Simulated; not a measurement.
# La2Fe2As2O2, r2SCAN: a self-consistent calculation at fixed positions

Program: an electronic-structure code (development build), plane waves with its own PAW datasets. The cell matches entry 4107570 of the Crystallography Open Database, at 0.997 times its volume per atom.

## Input

Lengths are in Å, energies in eV and positions fractional. Keys for the starting density, mixing and convergence are left out.

```yaml
crystal:
  lattice:
    - [4.030564, 0.0, 0.0]
    - [0.0, 4.030564, 0.0]
    - [0.0, 0.0, 8.730577]
  atoms:
    - { symbol: La, position: [0.25, 0.25, 0.14154] }
    - { symbol: La, position: [0.75, 0.75, 0.85846] }
    - { symbol: Fe, position: [0.75, 0.25, 0.5] }
    - { symbol: Fe, position: [0.25, 0.75, 0.5] }
    - { symbol: As, position: [0.25, 0.25, 0.6512] }
    - { symbol: As, position: [0.75, 0.75, 0.3488] }
    - { symbol: O, position: [0.75, 0.25, 0.0] }
    - { symbol: O, position: [0.25, 0.75, 0.0] }
kpoints:
  mp_grid: { grid: [5, 5, 2], shift: [0.5, 0.5, 0.0] }
magnetization:
  spin_polarized: false
scf:
  occupations: { method: fermi_dirac }
  lower_state_search: "off"
hamiltonian:
  pseudopotentials: { kind: paw }
  xc: r2scan
basis:
  ecutwfc: 500
```

## Result

- Free energy: -32376.7222 eV per cell, -4047.0903 eV per atom (its zero depends on the PAW datasets)
- Energy extrapolated to zero smearing: -32376.6542 eV per cell
- Valence electrons: 96
- k-points at the start of the run: 12
- Spin: not polarised

Electrons near each atom are the smooth valence density's integral over a sphere (radii in Å: La 1.40, Fe 1.40, As 1.40, O 0.95). The spheres may overlap, only waves up to 11 Å⁻¹ are summed, and the values aren't ionic charges.

| Atom | Electrons |
|---|---|
| La 1 | 8.28 |
| La 2 | 8.28 |
| Fe 3 | 15.78 |
| Fe 4 | 15.78 |
| As 5 | 14.34 |
| As 6 | 14.34 |
| O 7 | 5.76 |
| O 8 | 5.76 |

Long-wave Fourier components of the smooth valence density, as its integral over the cell times exp(-iG·r), in electrons:

| h k l | d, Å | Re | Im |
|---|---|---|---|
| 0 0 1 | 8.731 | -23.4 | 0.00 |
| 0 0 2 | 4.365 | 27.2 | 0.00 |
| 0 1 1 | 3.659 | 10.1 | 0.00 |
| 0 1 -1 | 3.659 | -10.1 | 0.00 |
| 1 0 1 | 3.659 | 10.1 | 0.00 |
| 1 0 -1 | 3.659 | -10.1 | 0.00 |
| 0 1 2 | 2.961 | -26.6 | 0.00 |
| 0 1 -2 | 2.961 | 26.6 | 0.00 |
| 1 0 2 | 2.961 | -26.6 | 0.00 |
| 1 0 -2 | 2.961 | 26.6 | 0.00 |
| 0 0 3 | 2.910 | -1.33 | 0.00 |
| 1 1 0 | 2.850 | 4.25 | 0.00 |
| 1 -1 0 | 2.850 | -4.25 | 0.00 |
| 1 1 1 | 2.709 | -6.32 | 0.00 |

This state isn't known to be the ground state.
